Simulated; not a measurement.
# S6Tl6B2, r2SCAN: a self-consistent calculation at fixed positions

Program: an electronic-structure code (development build), plane waves with its own PAW datasets. The cell is disordered. It was generated, and needn't be a real material.

## Input

Lengths are in Å, energies in eV and positions fractional. Keys for the starting density, mixing and convergence are left out.

```yaml
crystal:
  lattice:
    - [6.867821, -0.176628, -0.376822]
    - [-0.222769, 7.074082, 0.794115]
    - [0.160959, 0.142563, 7.722543]
  atoms:
    - { symbol: S, position: [0.601303, 0.250705, 0.976323] }
    - { symbol: S, position: [0.274736, 0.818383, 0.092033] }
    - { symbol: Tl, position: [0.736244, 0.596737, 0.72193] }
    - { symbol: Tl, position: [0.511254, 0.548071, 0.341504] }
    - { symbol: Tl, position: [0.921298, 0.520638, 0.125586] }
    - { symbol: Tl, position: [0.654894, 0.162046, 0.596012] }
    - { symbol: B, position: [0.923237, 0.93301, 0.111703] }
    - { symbol: B, position: [0.633968, 0.897384, 0.918221] }
    - { symbol: S, position: [0.247098, 0.968501, 0.625537] }
    - { symbol: S, position: [0.599004, 0.973547, 0.263398] }
    - { symbol: S, position: [0.280207, 0.613769, 0.811507] }
    - { symbol: S, position: [0.00236, 0.758097, 0.424122] }
    - { symbol: Tl, position: [0.22216, 0.179474, 0.256101] }
    - { symbol: Tl, position: [0.05376, 0.231538, 0.84083] }
kpoints:
  mp_grid: { grid: [3, 3, 3], shift: [0.0, 0.5, 0.5] }
magnetization:
  spin_polarized: false
scf:
  occupations: { method: fermi_dirac }
  lower_state_search: "off"
hamiltonian:
  pseudopotentials: { kind: paw }
  xc: r2scan
basis:
  ecutwfc: 500
```

## Result

- Free energy: -74489.9643 eV per cell, -5320.7117 eV per atom (its zero depends on the PAW datasets)
- Energy extrapolated to zero smearing: -74489.8283 eV per cell
- Valence electrons: 120
- k-points at the start of the run: 14
- Spin: not polarised

Electrons near each atom are the smooth valence density's integral over a sphere (radii in Å: S 1.32, Tl 1.40, B 1.15). The spheres may overlap, only waves up to 11 Å⁻¹ are summed, and the values aren't ionic charges.

| Atom | Electrons |
|---|---|
| S 1 | 5.05 |
| S 2 | 4.99 |
| Tl 3 | 11.18 |
| Tl 4 | 11.15 |
| Tl 5 | 11.19 |
| Tl 6 | 11.18 |
| B 7 | 2.04 |
| B 8 | 1.96 |
| S 9 | 4.98 |
| S 10 | 5.03 |
| S 11 | 4.95 |
| S 12 | 5.00 |
| Tl 13 | 11.18 |
| Tl 14 | 11.17 |

Long-wave Fourier components of the smooth valence density, as the integral over the cell of the density times exp(-iG·r), in electrons:

| h k l | d, Å | Re | Im |
|---|---|---|---|
| 0 0 1 | 7.658 | 3.18 | -3.28 |
| 0 1 0 | 7.050 | -6.16 | -7.27 |
| 1 0 0 | 6.864 | -0.29 | 5.53 |
| 0 1 1 | 5.551 | -0.46 | -2.16 |
| 1 0 -1 | 5.180 | 24.5 | -7.69 |
| 1 -1 0 | 5.070 | 1.00 | -9.85 |
| 1 0 1 | 5.045 | 2.74 | -1.59 |
| 0 1 -1 | 4.886 | -8.82 | -3.30 |
| 1 1 0 | 4.779 | -4.80 | -13.9 |
| 1 -1 -1 | 4.462 | -1.57 | 12.9 |
| 1 1 1 | 4.184 | -5.14 | -1.71 |
| 1 -1 1 | 4.026 | -10.2 | -0.11 |
| 1 1 -1 | 3.937 | -11.4 | -13.3 |
| 0 0 2 | 3.829 | -18.6 | -3.10 |

This state isn't known to be the ground state.
